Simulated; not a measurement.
# Pd5Sr, r2SCAN +U: a self-consistent calculation at fixed positions

Program: an electronic-structure code (development build), plane waves with its own PAW datasets. The cell is a known structure type with other elements put in, at an estimated volume. It was generated, and needn't be a real material.

## Input

Lengths are in Å, energies in eV and positions fractional. Keys for the starting density, mixing and convergence are left out.

```yaml
crystal:
  lattice:
    - [5.320562, 0.0, 0.0]
    - [-2.660281, 4.607742, 0.0]
    - [0.0, 0.0, 4.302192]
  atoms:
    - { symbol: Pd, position: [0.5, 0.0, 0.5] }
    - { symbol: Pd, position: [0.5, 0.5, 0.5] }
    - { symbol: Pd, position: [0.0, 0.5, 0.5] }
    - { symbol: Pd, position: [0.3333, 0.6667, 0.0] }
    - { symbol: Pd, position: [0.6666, 0.3333, 0.0] }
    - { symbol: Sr, position: [0.0, 0.0, 0.0] }
kpoints:
  mp_grid: { grid: [4, 4, 4], shift: [0.0, 0.0, 0.0] }
magnetization:
  spin_polarized: false
scf:
  occupations: { method: methfessel_paxton, width: 0.0462 }
  lower_state_search: "off"
hamiltonian:
  pseudopotentials: { kind: paw }
  xc: r2scan
  hubbard:
    projectors: all-electron-ortho-atomic
    sites: [{ species: Pd, l: d, u_eff: 1.64 }]
basis:
  ecutwfc: 500
```

## Result

- Free energy: -38484.3885 eV per cell, -6414.0647 eV per atom (its zero depends on the PAW datasets)
- Energy extrapolated to zero smearing: -38484.3886 eV per cell
- Valence electrons: 100
- k-points at the start of the run: 21
- Spin: not polarised

Electrons near each atom are the smooth valence density's integral over a sphere (radii in Å: Pd 1.40, Sr 1.40). The spheres may overlap, only waves up to 11 Å⁻¹ are summed, and the values aren't ionic charges.

| Atom | Electrons |
|---|---|
| Pd 1 | 17.51 |
| Pd 2 | 17.51 |
| Pd 3 | 17.51 |
| Pd 4 | 17.49 |
| Pd 5 | 17.49 |
| Sr 6 | 8.08 |

Eigenvalues of the Hubbard occupation matrices (for one spin):

- Pd 1 4d: 0.93 0.94 0.95 0.98 0.99
- Pd 2 4d: 0.93 0.94 0.95 0.98 0.99
- Pd 3 4d: 0.93 0.94 0.95 0.98 0.99
- Pd 4 4d: 0.94 0.94 0.97 0.99 0.99
- Pd 5 4d: 0.94 0.94 0.97 0.99 0.99

Long-wave Fourier components of the smooth valence density, as its integral over the cell times exp(-iG·r), in electrons:

| h k l | d, Å | Re | Im |
|---|---|---|---|
| 0 1 0 | 4.608 | -22.9 | 0.00 |
| 1 0 0 | 4.608 | -22.9 | 0.00 |
| 1 -1 0 | 4.608 | -22.9 | 0.00 |
| 0 0 1 | 4.302 | -7.90 | 0.00 |
| 0 1 1 | 3.145 | 4.85 | 0.00 |
| 0 1 -1 | 3.145 | 4.85 | 0.00 |
| 1 0 1 | 3.145 | 4.85 | 0.00 |
| 1 0 -1 | 3.145 | 4.85 | 0.00 |
| 1 -1 1 | 3.145 | 4.85 | 0.00 |
| 1 -1 -1 | 3.145 | 4.85 | 0.00 |
| 1 1 0 | 2.660 | 14.3 | 0.01 |
| 1 -2 0 | 2.660 | 14.3 | 0.01 |
| 2 -1 0 | 2.660 | 14.3 | 0.01 |
| 0 2 0 | 2.304 | 21.1 | 0.00 |

This state isn't known to be the ground state.
